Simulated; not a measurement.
# YRh3B, PBE: a self-consistent calculation at fixed positions

Program: an electronic-structure code (development build), plane waves with its own PAW datasets. The cell matches entry 1511319 of the Crystallography Open Database, at 1.037 times its volume per atom.

## Input

Lengths are in Å, energies in eV and positions fractional. Keys for the starting density, mixing and convergence are left out.

```yaml
crystal:
  lattice:
    - [4.215187, 0.0, 0.0]
    - [0.0, 4.215187, 0.0]
    - [0.0, 0.0, 4.215187]
  atoms:
    - { symbol: "Y", position: [0.0, 0.0, 0.0] }
    - { symbol: Rh, position: [0.0, 0.5, 0.5] }
    - { symbol: Rh, position: [0.5, 0.0, 0.5] }
    - { symbol: Rh, position: [0.5, 0.5, 0.0] }
    - { symbol: B, position: [0.5, 0.5, 0.5] }
kpoints:
  mp_grid: { grid: [4, 4, 4], shift: [0.5, 0.5, 0.5] }
magnetization:
  spin_polarized: false
scf:
  occupations: { method: fermi_dirac, width: 0.0183 }
  lower_state_search: "off"
hamiltonian:
  pseudopotentials: { kind: paw }
  xc: pbe
basis:
  ecutwfc: 420
```

## Result

- Free energy: -23217.1426 eV per cell, -4643.4285 eV per atom (its zero depends on the PAW datasets)
- Energy extrapolated to zero smearing: -23217.1380 eV per cell
- Valence electrons: 65
- k-points at the start of the run: 4
- Spin: not polarised

Electrons near each atom are the smooth valence density's integral over a sphere (radii in Å: Y 1.40, Rh 1.40, B 1.15). The spheres may overlap, only waves up to 11 Å⁻¹ are summed, and the values aren't ionic charges.

| Atom | Electrons |
|---|---|
| Y 1 | 8.97 |
| Rh 2 | 16.43 |
| Rh 3 | 16.43 |
| Rh 4 | 16.43 |
| B 5 | 3.36 |

Long-wave Fourier components of the smooth valence density, as its integral over the cell times exp(-iG·r), in electrons:

| h k l | d, Å | Re | Im |
|---|---|---|---|
| 0 0 1 | 4.215 | -8.06 | 0.00 |
| 0 1 0 | 4.215 | -8.06 | 0.00 |
| 1 0 0 | 4.215 | -8.06 | 0.00 |
| 0 1 1 | 2.981 | -4.14 | 0.00 |
| 0 1 -1 | 2.981 | -4.14 | 0.00 |
| 1 0 1 | 2.981 | -4.14 | 0.00 |
| 1 0 -1 | 2.981 | -4.14 | 0.00 |
| 1 1 0 | 2.981 | -4.14 | 0.00 |
| 1 -1 0 | 2.981 | -4.14 | 0.00 |
| 1 1 1 | 2.434 | 29.1 | 0.00 |
| 1 1 -1 | 2.434 | 29.1 | 0.00 |
| 1 -1 1 | 2.434 | 29.1 | 0.00 |
| 1 -1 -1 | 2.434 | 29.1 | 0.00 |
| 0 0 2 | 2.108 | 25.3 | 0.00 |

This state isn't known to be the ground state.
